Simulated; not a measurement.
# Sn, a composed functional: a self-consistent calculation at fixed positions

Program: an electronic-structure code (development build), plane waves with its own PAW datasets. The system is an isolated atom, molecule or cluster in a periodic box.

## Input

Lengths are in Å, energies in eV and positions fractional. Keys for the starting density, mixing and convergence are left out.

```yaml
crystal:
  lattice:
    - [8.797217, 0.0, 0.0]
    - [0.0, 8.834258, 0.0]
    - [0.0, 0.0, 9.02481]
  atoms:
    - { symbol: Sn, position: [0.5, 0.5, 0.5], spin: 2.0 }
kpoints:
  mp_grid: { grid: [1, 1, 1], shift: [0.0, 0.0, 0.0] }
magnetization:
  spin_polarized: true
scf:
  occupations: { method: fermi_dirac }
hamiltonian:
  pseudopotentials: { kind: paw }
  xc: { exchange: r2scan, correlation: pbe }
basis:
  ecutwfc: 500
```

## Result

- Free energy: -6034.8408 eV per cell, -6034.8408 eV per atom (its zero depends on the PAW datasets)
- Energy extrapolated to zero smearing: -6034.8244 eV per cell
- Valence electrons: 14
- k-points at the start of the run: 1 (the crystal's symmetry wasn't imposed)
- Spin: collinear
- Total spin moment of the cell: about 2.0 μB

Electrons near each atom are the smooth valence density's integral over a sphere (radii in Å: Sn 1.40). The spheres may overlap, only waves up to 11 Å⁻¹ are summed, and the values aren't ionic charges. The spin moments are the program's own, from other spheres that don't overlap.

| Atom | Electrons | Spin moment, μB |
|---|---|---|
| Sn 1 | 11.96 | 1.99 |

Long-wave Fourier components of the smooth valence density, as its integral over the cell times exp(-iG·r), in electrons:

| h k l | d, Å | Re | Im |
|---|---|---|---|
| 0 0 1 | 9.025 | -12.9 | 0.00 |
| 0 1 0 | 8.834 | -12.9 | 0.00 |
| 1 0 0 | 8.797 | -12.9 | 0.00 |
| 0 1 1 | 6.313 | 11.9 | 0.00 |
| 0 1 -1 | 6.313 | 12.1 | 0.00 |
| 1 0 1 | 6.300 | 12.1 | 0.00 |
| 1 0 -1 | 6.300 | 11.9 | 0.00 |
| 1 1 0 | 6.234 | 11.8 | 0.00 |
| 1 -1 0 | 6.234 | 12.2 | 0.00 |
| 1 1 1 | 5.129 | -11.1 | 0.00 |
| 1 1 -1 | 5.129 | -11.1 | 0.00 |
| 1 -1 1 | 5.129 | -11.6 | 0.00 |
| 1 -1 -1 | 5.129 | -11.1 | 0.00 |
| 0 0 2 | 4.512 | 10.5 | 0.00 |

This state isn't known to be the ground state.
